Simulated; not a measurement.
# Si2In2Sr3, PBE: a self-consistent calculation at fixed positions

Program: an electronic-structure code (development build), plane waves with its own PAW datasets. The cell is a known structure type with other elements put in, then strained and with its atoms displaced. It was generated, and needn't be a real material.

## Input

Lengths are in Å, energies in eV and positions fractional. Keys for the starting density, mixing and convergence are left out.

```yaml
crystal:
  lattice:
    - [-0.095698, -0.005591, 5.012237]
    - [4.363678, -0.057024, -0.080724]
    - [2.096649, 9.875467, -2.557484]
  atoms:
    - { symbol: Si, position: [0.333937, 0.676102, 0.71016] }
    - { symbol: Si, position: [0.672428, 0.378715, 0.279098] }
    - { symbol: In, position: [0.426965, 0.017515, 0.868091] }
    - { symbol: In, position: [0.561061, 0.977534, 0.148319] }
    - { symbol: Sr, position: [0.986003, 0.469732, 0.001752] }
    - { symbol: Sr, position: [0.183416, 0.83782, 0.356329] }
    - { symbol: Sr, position: [0.801725, 0.18064, 0.62692] }
kpoints:
  mp_grid: { grid: [4, 4, 2], shift: [0.5, 0.0, 0.0] }
magnetization:
  spin_polarized: false
scf:
  occupations: { method: fermi_dirac }
  lower_state_search: "off"
hamiltonian:
  pseudopotentials: { kind: paw }
  xc: pbe
basis:
  ecutwfc: 420
```

## Result

- Free energy: -23101.8011 eV per cell, -3300.2573 eV per atom (its zero depends on the PAW datasets)
- Energy extrapolated to zero smearing: -23101.7583 eV per cell
- Valence electrons: 64
- k-points at the start of the run: 16
- Spin: not polarised

Electrons near each atom are the smooth valence density's integral over a sphere (radii in Å: Si 1.40, In 1.40, Sr 1.40). The spheres may overlap, only waves up to 11 Å⁻¹ are summed, and the values aren't ionic charges.

| Atom | Electrons |
|---|---|
| Si 1 | 3.19 |
| Si 2 | 3.26 |
| In 3 | 11.63 |
| In 4 | 11.71 |
| Sr 5 | 8.00 |
| Sr 6 | 8.03 |
| Sr 7 | 7.99 |

Long-wave Fourier components of the smooth valence density, as its integral over the cell times exp(-iG·r), in electrons:

| h k l | d, Å | Re | Im |
|---|---|---|---|
| 0 0 1 | 9.899 | 11.2 | -1.58 |
| 0 0 2 | 4.949 | -3.45 | -0.28 |
| 1 0 -1 | 4.860 | -8.85 | -0.77 |
| 1 0 0 | 4.853 | -9.20 | 0.19 |
| 0 1 0 | 4.282 | 16.5 | -0.81 |
| 0 1 1 | 4.235 | 9.39 | -1.27 |
| 1 0 -2 | 3.996 | -6.67 | 0.48 |
| 1 0 1 | 3.984 | -6.39 | -0.55 |
| 0 1 -1 | 3.683 | -3.75 | 0.06 |
| 0 1 2 | 3.594 | -13.8 | -1.69 |
| 1 -1 -1 | 3.352 | -7.50 | 0.17 |
| 0 0 3 | 3.300 | 1.19 | 3.54 |
| 1 1 0 | 3.229 | -7.62 | -2.81 |
| 1 -1 0 | 3.193 | -26.0 | -0.68 |

This state isn't known to be the ground state.
